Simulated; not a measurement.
# DyO6ReBa2, r2SCAN +U: a self-consistent calculation at fixed positions

Program: an electronic-structure code (development build), plane waves with its own PAW datasets. The cell is a known structure type with other elements put in, at an estimated volume. It was generated, and needn't be a real material.

## Input

Lengths are in Å, energies in eV and positions fractional. Keys for the starting density, mixing and convergence are left out.

```yaml
crystal:
  lattice:
    - [0.0, 4.20200876, 4.20200876]
    - [4.20200876, 0.0, 4.20200876]
    - [4.20200876, 4.20200876, 0.0]
  symmetry: { detect: false, time_reversal: true }
  atoms:
    - { symbol: Dy, position: [0.5, 0.5, 0.5] }
    - { symbol: O, position: [0.75, 0.25, 0.25] }
    - { symbol: O, position: [0.25, 0.75, 0.25] }
    - { symbol: O, position: [0.25, 0.75, 0.75] }
    - { symbol: O, position: [0.75, 0.25, 0.75] }
    - { symbol: O, position: [0.25, 0.25, 0.75] }
    - { symbol: O, position: [0.75, 0.75, 0.25] }
    - { symbol: Re, position: [0.0, 0.0, 0.0] }
    - { symbol: Ba, position: [0.25, 0.25, 0.25] }
    - { symbol: Ba, position: [0.75, 0.75, 0.75] }
kpoints:
  mp_grid: { grid: [4, 4, 4], shift: [0.0, 0.0, 0.0] }
magnetization:
  spin_polarized: false
scf:
  occupations: { method: methfessel_paxton, width: 0.2678 }
hamiltonian:
  pseudopotentials: { kind: paw }
  xc: r2scan
  hubbard:
    projectors: all-electron-ortho-atomic
    sites: [{ species: Dy, l: f, u_eff: 3.13 }]
basis:
  ecutwfc: 500
```

## Result

- Free energy: -36844.0906 eV per cell, -3684.4091 eV per atom (its zero depends on the PAW datasets)
- Energy extrapolated to zero smearing: -36844.0852 eV per cell
- Valence electrons: 91
- k-points at the start of the run: 36
- Spin: not polarised

Electrons near each atom are the smooth valence density's integral over a sphere (radii in Å: Dy 1.40, O 0.95, Re 1.40, Ba 1.40). The spheres may overlap, only waves up to 11 Å⁻¹ are summed, and the values aren't ionic charges.

| Atom | Electrons |
|---|---|
| Dy 1 | 18.49 |
| O 2 | 5.71 |
| O 3 | 5.70 |
| O 4 | 5.71 |
| O 5 | 5.70 |
| O 6 | 5.71 |
| O 7 | 5.71 |
| Re 8 | 13.55 |
| Ba 9 | 7.35 |
| Ba 10 | 7.35 |

Eigenvalues of the Hubbard occupation matrices (for one spin):

- Dy 1 4f: 0.03 0.07 0.43 0.99 0.99 0.99 0.99

Long-wave Fourier components of the smooth valence density, as its integral over the cell times exp(-iG·r), in electrons:

| h k l | d, Å | Re | Im |
|---|---|---|---|
| 0 0 1 | 4.852 | -4.77 | 0.00 |
| 0 1 0 | 4.852 | -4.77 | 0.00 |
| 1 0 0 | 4.852 | -4.76 | 0.00 |
| 1 1 1 | 4.852 | -4.77 | 0.00 |
| 0 1 1 | 4.202 | 25.4 | 0.00 |
| 1 0 1 | 4.202 | 25.4 | 0.00 |
| 1 1 0 | 4.202 | 25.4 | 0.00 |
| 0 1 -1 | 2.971 | 18.1 | 0.00 |
| 1 0 -1 | 2.971 | 18.1 | 0.00 |
| 1 1 2 | 2.971 | 18.1 | 0.00 |
| 1 2 1 | 2.971 | 18.1 | 0.00 |
| 1 -1 0 | 2.971 | 18.1 | 0.00 |
| 2 1 1 | 2.971 | 18.1 | 0.00 |
| 0 1 2 | 2.534 | -4.35 | 0.00 |

This state isn't known to be the ground state.
